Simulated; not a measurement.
# Fe2Si, PBE: a self-consistent calculation at fixed positions

Program: an electronic-structure code (development build), plane waves with its own PAW datasets. The cell is a known structure type with other elements put in, at an estimated volume. It was generated, and needn't be a real material.

## Input

Lengths are in Å, energies in eV and positions fractional. Keys for the starting density, mixing and convergence are left out.

```yaml
crystal:
  lattice:
    - [0.0, 3.027646, 3.027646]
    - [3.027646, 0.0, 3.027646]
    - [3.027646, 3.027646, 0.0]
  atoms:
    - { symbol: Fe, position: [0.25, 0.25, 0.25] }
    - { symbol: Fe, position: [0.75, 0.75, 0.75] }
    - { symbol: Si, position: [0.0, 0.0, 0.0] }
kpoints:
  mp_grid: { grid: [5, 5, 5], shift: [0.0, 0.0, 0.0] }
magnetization:
  spin_polarized: false
scf:
  occupations: { method: cold, width: 0.0516 }
  lower_state_search: "off"
hamiltonian:
  pseudopotentials: { kind: paw }
  xc: pbe
basis:
  ecutwfc: 420
```

## Result

- Free energy: -9593.7913 eV per cell, -3197.9304 eV per atom (its zero depends on the PAW datasets)
- Energy extrapolated to zero smearing: -9593.7901 eV per cell
- Valence electrons: 36
- k-points at the start of the run: 10
- Spin: not polarised

Electrons near each atom are the smooth valence density's integral over a sphere (radii in Å: Fe 1.40, Si 1.40). The spheres may overlap, only waves up to 11 Å⁻¹ are summed, and the values aren't ionic charges.

| Atom | Electrons |
|---|---|
| Fe 1 | 15.25 |
| Fe 2 | 15.25 |
| Si 3 | 3.27 |

Long-wave Fourier components of the smooth valence density, as the integral over the cell of the density times exp(-iG·r), in electrons:

| h k l | d, Å | Re | Im |
|---|---|---|---|
| 0 0 1 | 3.496 | 1.49 | 0.00 |
| 0 1 0 | 3.496 | 1.49 | 0.00 |
| 1 0 0 | 3.496 | 1.49 | 0.00 |
| 1 1 1 | 3.496 | 1.49 | 0.00 |
| 0 1 1 | 3.028 | -21.8 | 0.00 |
| 1 0 1 | 3.028 | -21.8 | 0.00 |
| 1 1 0 | 3.028 | -21.8 | 0.00 |
| 0 1 -1 | 2.141 | 18.0 | 0.00 |
| 1 0 -1 | 2.141 | 18.0 | 0.00 |
| 1 1 2 | 2.141 | 18.0 | 0.00 |
| 1 2 1 | 2.141 | 18.0 | 0.00 |
| 1 -1 0 | 2.141 | 18.0 | 0.00 |
| 2 1 1 | 2.141 | 18.0 | 0.00 |
| 0 1 2 | 1.826 | -0.19 | 0.00 |

This state isn't known to be the ground state. Spin polarisation was switched off, and a magnetic state may lie much lower.
